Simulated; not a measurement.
# Ge2Fe4O7, r2SCAN: a self-consistent calculation at fixed positions

Program: an electronic-structure code (development build), plane waves with its own PAW datasets. The cell is a crystal's, with a point defect. It was generated, and needn't be a real material.

## Input

Lengths are in Å, energies in eV and positions fractional. Keys for the starting density, mixing and convergence are left out.

```yaml
crystal:
  lattice:
    - [-0.004216, 4.112866, 4.122693]
    - [4.114867, 0.004444, 4.114034]
    - [4.119086, 4.108425, 0.000225]
  atoms:
    - { symbol: Ge, position: [0.148259, 0.108568, 0.094679] }
    - { symbol: Ge, position: [0.888678, 0.886609, 0.868022] }
    - { symbol: Fe, position: [0.517566, 0.464968, 0.482105], spin: 4.0 }
    - { symbol: Fe, position: [0.031423, 0.541308, 0.505618], spin: 4.0 }
    - { symbol: Fe, position: [0.564649, 0.481749, 0.998924], spin: 4.0 }
    - { symbol: Fe, position: [0.474408, 0.991503, 0.469272], spin: 4.0 }
    - { symbol: O, position: [0.243309, 0.272746, 0.205035] }
    - { symbol: O, position: [0.259319, 0.747536, 0.793315] }
    - { symbol: O, position: [0.777708, 0.236494, 0.752447] }
    - { symbol: O, position: [0.796116, 0.294363, 0.1848] }
    - { symbol: O, position: [0.773917, 0.75372, 0.730419] }
    - { symbol: O, position: [0.261989, 0.768773, 0.231358] }
    - { symbol: O, position: [0.761604, 0.738053, 0.242731] }
kpoints:
  mp_grid: { grid: [4, 4, 4], shift: [0.5, 0.0, 0.0] }
magnetization:
  spin_polarized: true
scf:
  occupations: { method: fermi_dirac }
hamiltonian:
  pseudopotentials: { kind: paw }
  xc: r2scan
total_charge: 1
basis:
  ecutwfc: 500
```

## Result

- Free energy: -30538.3514 eV per cell, -2349.1040 eV per atom (its zero depends on the PAW datasets)
- Energy extrapolated to zero smearing: -30538.2925 eV per cell
- Valence electrons: 133
- k-points at the start of the run: 32
- Spin: collinear
- Total spin moment of the cell: about 16.5 μB

Electrons near each atom are the smooth valence density's integral over a sphere (radii in Å: Ge 1.40, Fe 1.40, O 0.95). The spheres may overlap, only waves up to 11 Å⁻¹ are summed, and the values aren't ionic charges. The spin moments are the program's own, from other spheres that don't overlap.

| Atom | Electrons | Spin moment, μB |
|---|---|---|
| Ge 1 | 14.94 | 0.01 |
| Ge 2 | 14.87 | 0.01 |
| Fe 3 | 15.35 | 3.40 |
| Fe 4 | 15.80 | 3.31 |
| Fe 5 | 16.22 | 3.34 |
| Fe 6 | 15.43 | 3.47 |
| O 7 | 5.74 | 0.19 |
| O 8 | 5.77 | 0.16 |
| O 9 | 5.86 | 0.13 |
| O 10 | 5.96 | 0.20 |
| O 11 | 5.84 | 0.20 |
| O 12 | 5.96 | 0.15 |
| O 13 | 5.79 | 0.17 |

Long-wave Fourier components of the smooth valence density, as its integral over the cell times exp(-iG·r), in electrons:

| h k l | d, Å | Re | Im |
|---|---|---|---|
| 1 0 0 | 4.758 | -7.16 | 4.96 |
| 1 1 1 | 4.752 | 9.57 | -3.09 |
| 0 0 1 | 4.752 | -4.01 | -6.42 |
| 0 1 0 | 4.745 | -10.2 | 5.33 |
| 0 1 1 | 4.119 | -2.04 | -3.36 |
| 1 1 0 | 4.118 | 6.43 | -2.51 |
| 1 0 1 | 4.108 | -3.39 | 10.6 |
| 1 0 -1 | 2.915 | 23.9 | -2.26 |
| 2 1 1 | 2.912 | -13.3 | -4.21 |
| 1 2 1 | 2.909 | -12.4 | 20.1 |
| 1 1 2 | 2.909 | -19.5 | 1.97 |
| 1 -1 0 | 2.909 | 12.0 | -12.5 |
| 0 1 -1 | 2.905 | 21.2 | -6.47 |
| 2 1 0 | 2.486 | -26.5 | 13.8 |

This state isn't known to be the ground state.
